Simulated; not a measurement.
# In2Ag2Se4, PBE: a self-consistent calculation at fixed positions

Program: an electronic-structure code (development build), plane waves with its own PAW datasets. The cell is strained, with displaced atoms. It was generated, and needn't be a real material.

## Input

Lengths are in Å, energies in eV and positions fractional. Keys for the starting density, mixing and convergence are left out.

```yaml
crystal:
  lattice:
    - [0.007313, 5.838051, 0.083216]
    - [5.925773, 0.007313, 0.045251]
    - [2.923186, 2.842951, -5.78721]
  atoms:
    - { symbol: In, position: [0.503246, 0.512213, 0.983148] }
    - { symbol: In, position: [0.246035, 0.75023, 0.503636] }
    - { symbol: Ag, position: [0.99631, 0.995565, 0.002822] }
    - { symbol: Ag, position: [0.746511, 0.243378, 0.497848] }
    - { symbol: Se, position: [0.374499, 0.372159, 0.745855] }
    - { symbol: Se, position: [0.623253, 0.124554, 0.252042] }
    - { symbol: Se, position: [0.869128, 0.886465, 0.748856] }
    - { symbol: Se, position: [0.12399, 0.624985, 0.255412] }
kpoints:
  mp_grid: { grid: [4, 4, 3], shift: [0.5, 0.5, 0.5] }
magnetization:
  spin_polarized: false
scf:
  occupations: { method: fermi_dirac, width: 0.0102 }
  lower_state_search: "off"
hamiltonian:
  pseudopotentials: { kind: paw }
  xc: pbe
basis:
  ecutwfc: 420
```

## Result

- Free energy: -48255.6839 eV per cell, -6031.9605 eV per atom (its zero depends on the PAW datasets)
- Energy extrapolated to zero smearing: -48255.6839 eV per cell
- Valence electrons: 128
- k-points at the start of the run: 24
- Spin: not polarised

Electrons near each atom are the smooth valence density's integral over a sphere (radii in Å: In 1.40, Ag 1.40, Se 1.40). The spheres may overlap, only waves up to 11 Å⁻¹ are summed, and the values aren't ionic charges.

| Atom | Electrons |
|---|---|
| In 1 | 11.59 |
| In 2 | 11.62 |
| Ag 3 | 18.24 |
| Ag 4 | 18.27 |
| Se 5 | 15.21 |
| Se 6 | 15.20 |
| Se 7 | 15.24 |
| Se 8 | 15.20 |

Long-wave Fourier components of the smooth valence density, as the integral over the cell of the density times exp(-iG·r), in electrons:

| h k l | d, Å | Re | Im |
|---|---|---|---|
| 0 0 1 | 5.849 | -1.20 | 0.83 |
| 0 1 0 | 5.318 | 7.57 | -5.56 |
| 1 0 0 | 5.282 | 5.46 | 6.82 |
| 0 1 1 | 5.254 | 6.11 | 6.60 |
| 1 0 1 | 5.165 | 6.14 | -6.61 |
| 1 1 1 | 4.162 | 0.06 | -1.17 |
| 1 -1 0 | 4.154 | -0.08 | 1.53 |
| 1 1 0 | 3.441 | 44.2 | 48.3 |
| 1 -1 -1 | 3.401 | 45.4 | -47.2 |
| 1 -1 1 | 3.372 | 42.6 | 47.7 |
| 1 1 2 | 3.344 | 43.2 | -44.3 |
| 1 0 -1 | 3.285 | 5.48 | -3.28 |
| 0 1 -1 | 3.280 | 4.87 | 6.78 |
| 0 1 2 | 3.235 | 5.34 | -5.86 |

This state isn't known to be the ground state.
